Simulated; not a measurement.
# Br6SbRb2, PBE with spin-orbit coupling: a self-consistent calculation at fixed positions

Program: an electronic-structure code (development build), plane waves with its own PAW datasets. The cell is a known structure type with other elements put in, at an estimated volume. It was generated, and needn't be a real material.

## Input

Lengths are in Å, energies in eV and positions fractional. Keys for the starting density, mixing and convergence are left out.

```yaml
crystal:
  lattice:
    - [0.0, 5.31799, 5.31799]
    - [5.31799, 0.0, 5.31799]
    - [5.31799, 5.31799, 0.0]
  atoms:
    - { symbol: Br, position: [0.74535, 0.25465, 0.25465] }
    - { symbol: Br, position: [0.25465, 0.74535, 0.25465] }
    - { symbol: Br, position: [0.25465, 0.74535, 0.74535] }
    - { symbol: Br, position: [0.74535, 0.25465, 0.74535] }
    - { symbol: Br, position: [0.25465, 0.25465, 0.74535] }
    - { symbol: Br, position: [0.74535, 0.74535, 0.25465] }
    - { symbol: Sb, position: [0.5, 0.5, 0.5] }
    - { symbol: Rb, position: [0.25, 0.25, 0.25] }
    - { symbol: Rb, position: [0.75, 0.75, 0.75] }
kpoints:
  mp_grid: { grid: [3, 3, 3], shift: [0.0, 0.0, 0.0] }
magnetization:
  noncollinear: true
  spin_orbit: true
scf:
  occupations: { method: fermi_dirac, width: 0.0276 }
hamiltonian:
  pseudopotentials: { kind: paw_fr }
  xc: pbe
basis:
  ecutwfc: 420
```

## Result

- Free energy: -29733.5609 eV per cell, -3303.7290 eV per atom (its zero depends on the PAW datasets)
- Energy extrapolated to zero smearing: -29733.5573 eV per cell
- Valence electrons: 75
- k-points at the start of the run: 4
- Spin: spinor wavefunctions, with every site's spin moment under 0.01 μB

Electrons near each atom are the smooth valence density's integral over a sphere (radii in Å: Br 1.40, Sb 1.40, Rb 1.40). The spheres may overlap, only waves up to 11 Å⁻¹ are summed, and the values aren't ionic charges.

| Atom | Electrons |
|---|---|
| Br 1 | 6.09 |
| Br 2 | 6.09 |
| Br 3 | 6.09 |
| Br 4 | 6.09 |
| Br 5 | 6.09 |
| Br 6 | 6.09 |
| Sb 7 | 13.08 |
| Rb 8 | 7.43 |
| Rb 9 | 7.43 |

Long-wave Fourier components of the smooth valence density, as its integral over the cell times exp(-iG·r), in electrons:

| h k l | d, Å | Re | Im |
|---|---|---|---|
| 0 0 1 | 6.141 | -13.7 | 0.00 |
| 0 1 0 | 6.141 | -13.7 | 0.00 |
| 1 0 0 | 6.141 | -13.7 | 0.00 |
| 1 1 1 | 6.141 | -13.7 | 0.00 |
| 0 1 1 | 5.318 | 9.41 | 0.00 |
| 1 0 1 | 5.318 | 9.41 | 0.00 |
| 1 1 0 | 5.318 | 9.41 | 0.00 |
| 0 1 -1 | 3.760 | 12.7 | 0.00 |
| 1 0 -1 | 3.760 | 12.7 | 0.00 |
| 1 1 2 | 3.760 | 12.7 | 0.00 |
| 1 2 1 | 3.760 | 12.7 | 0.00 |
| 1 -1 0 | 3.760 | 12.7 | 0.00 |
| 2 1 1 | 3.760 | 12.7 | 0.00 |
| 0 1 2 | 3.207 | -9.02 | 0.00 |

This state isn't known to be the ground state.
